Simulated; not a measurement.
# Zn2Sn2, a composed functional: a self-consistent calculation at fixed positions

Program: an electronic-structure code (development build), plane waves with its own PAW datasets. The cell is a known structure type with other elements put in, at an estimated volume. It was generated, and needn't be a real material.

## Input

Lengths are in Å, energies in eV and positions fractional. Keys for the starting density, mixing and convergence are left out.

```yaml
crystal:
  lattice:
    - [4.545658, 0.0, 0.0]
    - [0.0, 4.545658, 0.0]
    - [0.0, 0.0, 3.890308]
  atoms:
    - { symbol: Zn, position: [0.5, 0.5, 0.0] }
    - { symbol: Sn, position: [0.0, 0.5, 0.5] }
    - { symbol: Sn, position: [0.5, 0.0, 0.5] }
    - { symbol: Zn, position: [0.0, 0.0, 0.0] }
kpoints:
  mp_grid: { grid: [4, 4, 5], shift: [0.5, 0.5, 0.0] }
magnetization:
  spin_polarized: false
scf:
  occupations: { method: fermi_dirac }
  lower_state_search: "off"
hamiltonian:
  pseudopotentials: { kind: paw }
  xc: { exchange: r2scan, correlation: pbesol }
basis:
  ecutwfc: 500
```

## Result

- Free energy: -18755.2378 eV per cell, -4688.8094 eV per atom (its zero depends on the PAW datasets)
- Energy extrapolated to zero smearing: -18755.2041 eV per cell
- Valence electrons: 52
- k-points at the start of the run: 9
- Spin: not polarised

Electrons near each atom are the smooth valence density's integral over a sphere (radii in Å: Zn 1.40, Sn 1.40). The spheres may overlap, only waves up to 11 Å⁻¹ are summed, and the values aren't ionic charges.

| Atom | Electrons |
|---|---|
| Zn 1 | 11.15 |
| Sn 2 | 12.29 |
| Sn 3 | 12.29 |
| Zn 4 | 11.15 |

Long-wave Fourier components of the smooth valence density, as its integral over the cell times exp(-iG·r), in electrons:

| h k l | d, Å | Re | Im |
|---|---|---|---|
| 0 0 1 | 3.890 | -0.60 | 0.00 |
| 1 1 0 | 3.214 | 0.24 | 0.00 |
| 1 -1 0 | 3.214 | 0.24 | 0.00 |
| 1 1 1 | 2.478 | 28.5 | 0.00 |
| 1 1 -1 | 2.478 | 28.5 | 0.00 |
| 1 -1 1 | 2.478 | 28.5 | 0.00 |
| 1 -1 -1 | 2.478 | 28.5 | 0.00 |
| 0 2 0 | 2.273 | 26.3 | 0.00 |
| 2 0 0 | 2.273 | 26.3 | 0.00 |
| 0 2 1 | 1.962 | 2.43 | 0.00 |
| 0 2 -1 | 1.962 | 2.43 | 0.00 |
| 2 0 1 | 1.962 | 2.43 | 0.00 |
| 2 0 -1 | 1.962 | 2.43 | 0.00 |
| 0 0 2 | 1.945 | 22.4 | 0.00 |

This state isn't known to be the ground state.
